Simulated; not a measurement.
# Cu5Pr, r2SCAN: a self-consistent calculation at fixed positions

Program: an electronic-structure code (development build), plane waves with its own PAW datasets. The cell is a known structure type with other elements put in, at an estimated volume. It was generated, and needn't be a real material.

## Input

Lengths are in Å, energies in eV and positions fractional. Keys for the starting density, mixing and convergence are left out.

```yaml
crystal:
  lattice:
    - [2.55436042, 4.42428099, 0.0]
    - [-2.55436042, 4.42428099, 0.0]
    - [0.0, 0.0, 4.22002441]
  atoms:
    - { symbol: Cu, position: [0.3333, 0.3334, 0.0] }
    - { symbol: Cu, position: [0.6666, 0.6667, 0.0] }
    - { symbol: Cu, position: [0.5, 0.5, 0.5] }
    - { symbol: Cu, position: [0.5, 0.0, 0.5] }
    - { symbol: Cu, position: [0.0, 0.5, 0.5] }
    - { symbol: Pr, position: [0.0, 0.0, 0.0] }
kpoints:
  mp_grid: { grid: [4, 4, 4], shift: [0.0, 0.0, 0.0] }
magnetization:
  spin_polarized: false
scf:
  occupations: { method: methfessel_paxton, width: 0.0595 }
hamiltonian:
  pseudopotentials: { kind: paw }
  xc: r2scan
basis:
  ecutwfc: 500
```

## Result

- Free energy: -40103.9887 eV per cell, -6683.9981 eV per atom (its zero depends on the PAW datasets)
- Energy extrapolated to zero smearing: -40103.9873 eV per cell
- Valence electrons: 108
- k-points at the start of the run: 36 (the crystal's symmetry wasn't imposed)
- Spin: not polarised

Electrons near each atom are the smooth valence density's integral over a sphere (radii in Å: Cu 1.40, Pr 1.40). The spheres may overlap, only waves up to 11 Å⁻¹ are summed, and the values aren't ionic charges.

| Atom | Electrons |
|---|---|
| Cu 1 | 18.66 |
| Cu 2 | 18.66 |
| Cu 3 | 18.69 |
| Cu 4 | 18.69 |
| Cu 5 | 18.69 |
| Pr 6 | 10.38 |

Long-wave Fourier components of the smooth valence density, as its integral over the cell times exp(-iG·r), in electrons:

| h k l | d, Å | Re | Im |
|---|---|---|---|
| 0 1 0 | 4.424 | -24.9 | 0.01 |
| 1 0 0 | 4.424 | -24.9 | -0.01 |
| 1 1 0 | 4.424 | -24.9 | 0.00 |
| 0 0 1 | 4.220 | -8.29 | 0.00 |
| 0 1 1 | 3.054 | 5.70 | 0.00 |
| 0 1 -1 | 3.054 | 5.70 | 0.00 |
| 1 0 1 | 3.054 | 5.70 | 0.00 |
| 1 0 -1 | 3.054 | 5.70 | 0.00 |
| 1 1 1 | 3.054 | 5.71 | 0.00 |
| 1 1 -1 | 3.054 | 5.71 | 0.00 |
| 1 -1 0 | 2.554 | 17.6 | 0.02 |
| 1 2 0 | 2.554 | 17.6 | -0.01 |
| 2 1 0 | 2.554 | 17.6 | 0.01 |
| 0 2 0 | 2.212 | 27.7 | 0.01 |

This state isn't known to be the ground state.
